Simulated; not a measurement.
# SnErAu, a composed functional: a self-consistent calculation at fixed positions

Program: an electronic-structure code (development build), plane waves with its own PAW datasets. The cell is a slab in vacuum. It was generated, and needn't be a real material.

## Input

Lengths are in Å, energies in eV and positions fractional. Keys for the starting density, mixing and convergence are left out.

```yaml
crystal:
  lattice:
    - [4.800931, 0.0, 0.0]
    - [-2.374975, 4.020841, 0.0]
    - [0.0, 0.0, 18.76494483]
  atoms:
    - { symbol: Sn, position: [0.084787, 0.971509, 0.45297229] }
    - { symbol: Er, position: [0.833869, 0.233214, 0.54702771] }
    - { symbol: Au, position: [0.443566, 0.568638, 0.49728296] }
kpoints:
  mp_grid: { grid: [4, 5, 1], shift: [0.0, 0.0, 0.0] }
magnetization:
  spin_polarized: false
scf:
  occupations: { method: fermi_dirac }
  lower_state_search: "off"
hamiltonian:
  pseudopotentials: { kind: paw }
  xc:
    exchange: { pbe: { weight: 1.0, kappa: 0.874, mu: 0.2727 } }
    correlation: lda
efield:
  axis: 3
  dipole_correction: true
basis:
  ecutwfc: 420
```

## Result

- Free energy: -31691.0121 eV per cell, -10563.6707 eV per atom (its zero depends on the PAW datasets)
- Energy extrapolated to zero smearing: -31690.7225 eV per cell
- Valence electrons: 55
- k-points at the start of the run: 11
- Spin: not polarised

Electrons near each atom are the smooth valence density's integral over a sphere (radii in Å: Sn 1.40, Er 1.40, Au 1.40). The spheres may overlap, only waves up to 11 Å⁻¹ are summed, and the values aren't ionic charges.

| Atom | Electrons |
|---|---|
| Sn 1 | 12.35 |
| Er 2 | 20.14 |
| Au 3 | 18.04 |

Long-wave Fourier components of the smooth valence density, as its integral over the cell times exp(-iG·r), in electrons:

| h k l | d, Å | Re | Im |
|---|---|---|---|
| 0 0 1 | 18.765 | -52.7 | 1.92 |
| 0 0 2 | 9.383 | 46.2 | -3.63 |
| 0 0 3 | 6.255 | -37.0 | 4.96 |
| 0 0 4 | 4.691 | 26.5 | -5.76 |
| 1 0 0 | 4.134 | 3.70 | 4.51 |
| 1 -1 0 | 4.111 | 4.28 | 13.8 |
| 1 0 1 | 4.037 | -8.75 | -3.95 |
| 1 0 -1 | 4.037 | 2.85 | -4.26 |
| 0 1 0 | 4.021 | -1.43 | -9.01 |
| 1 -1 1 | 4.016 | -9.03 | -19.8 |
| 1 -1 -1 | 4.016 | 0.19 | -7.25 |
| 0 1 1 | 3.932 | 7.34 | 6.21 |
| 0 1 -1 | 3.932 | -3.53 | 10.4 |
| 1 0 2 | 3.783 | 11.7 | 2.58 |

This state isn't known to be the ground state.
